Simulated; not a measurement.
# Pb3Th, r2SCAN: a self-consistent calculation at fixed positions

Program: an electronic-structure code (development build), plane waves with its own PAW datasets. The cell is disordered. It was generated, and needn't be a real material.

## Input

Lengths are in Å, energies in eV and positions fractional. Keys for the starting density, mixing and convergence are left out.

```yaml
crystal:
  lattice:
    - [5.089046, -0.28982, 0.405465]
    - [-0.637061, 4.764581, -0.04918]
    - [0.62004, -0.046087, 4.877787]
  atoms:
    - { symbol: Pb, position: [0.931748, 0.320555, 0.977919] }
    - { symbol: Pb, position: [0.082781, 0.630605, 0.456401] }
    - { symbol: Pb, position: [0.46188, 0.215836, 0.43129] }
    - { symbol: Th, position: [0.521351, 0.743, 0.866711] }
kpoints:
  mp_grid: { grid: [4, 4, 4], shift: [0.0, 0.5, 0.0] }
magnetization:
  spin_polarized: false
scf:
  occupations: { method: fermi_dirac, width: 0.0372 }
  lower_state_search: "off"
hamiltonian:
  pseudopotentials: { kind: paw }
  xc: r2scan
basis:
  ecutwfc: 500
```

## Result

- Free energy: -49006.5512 eV per cell, -12251.6378 eV per atom (its zero depends on the PAW datasets)
- Energy extrapolated to zero smearing: -49006.5460 eV per cell
- Valence electrons: 54
- k-points at the start of the run: 32
- Spin: not polarised

Electrons near each atom are the smooth valence density's integral over a sphere (radii in Å: Pb 1.40, Th 1.40). The spheres may overlap, only waves up to 11 Å⁻¹ are summed, and the values aren't ionic charges.

| Atom | Electrons |
|---|---|
| Pb 1 | 12.27 |
| Pb 2 | 12.26 |
| Pb 3 | 12.21 |
| Th 4 | 8.53 |

Long-wave Fourier components of the smooth valence density, as its integral over the cell times exp(-iG·r), in electrons:

| h k l | d, Å | Re | Im |
|---|---|---|---|
| 1 0 0 | 4.918 | 1.30 | -2.43 |
| 0 0 1 | 4.813 | -4.48 | -0.41 |
| 0 1 0 | 4.721 | -9.83 | -4.98 |
| 1 0 1 | 3.850 | 1.81 | 9.40 |
| 1 -1 0 | 3.773 | -14.6 | -0.58 |
| 0 1 1 | 3.375 | -3.98 | -2.84 |
| 0 1 -1 | 3.366 | 4.32 | -3.03 |
| 1 -1 1 | 3.217 | -6.23 | 19.4 |
| 1 0 -1 | 3.138 | 7.57 | 9.71 |
| 1 1 0 | 3.128 | -5.63 | 2.90 |
| 1 1 1 | 2.794 | 11.8 | -19.6 |
| 1 -1 -1 | 2.771 | 7.61 | 13.3 |
| 1 1 -1 | 2.480 | -2.93 | -19.2 |
| 2 0 0 | 2.459 | 14.3 | 1.55 |

This state isn't known to be the ground state.
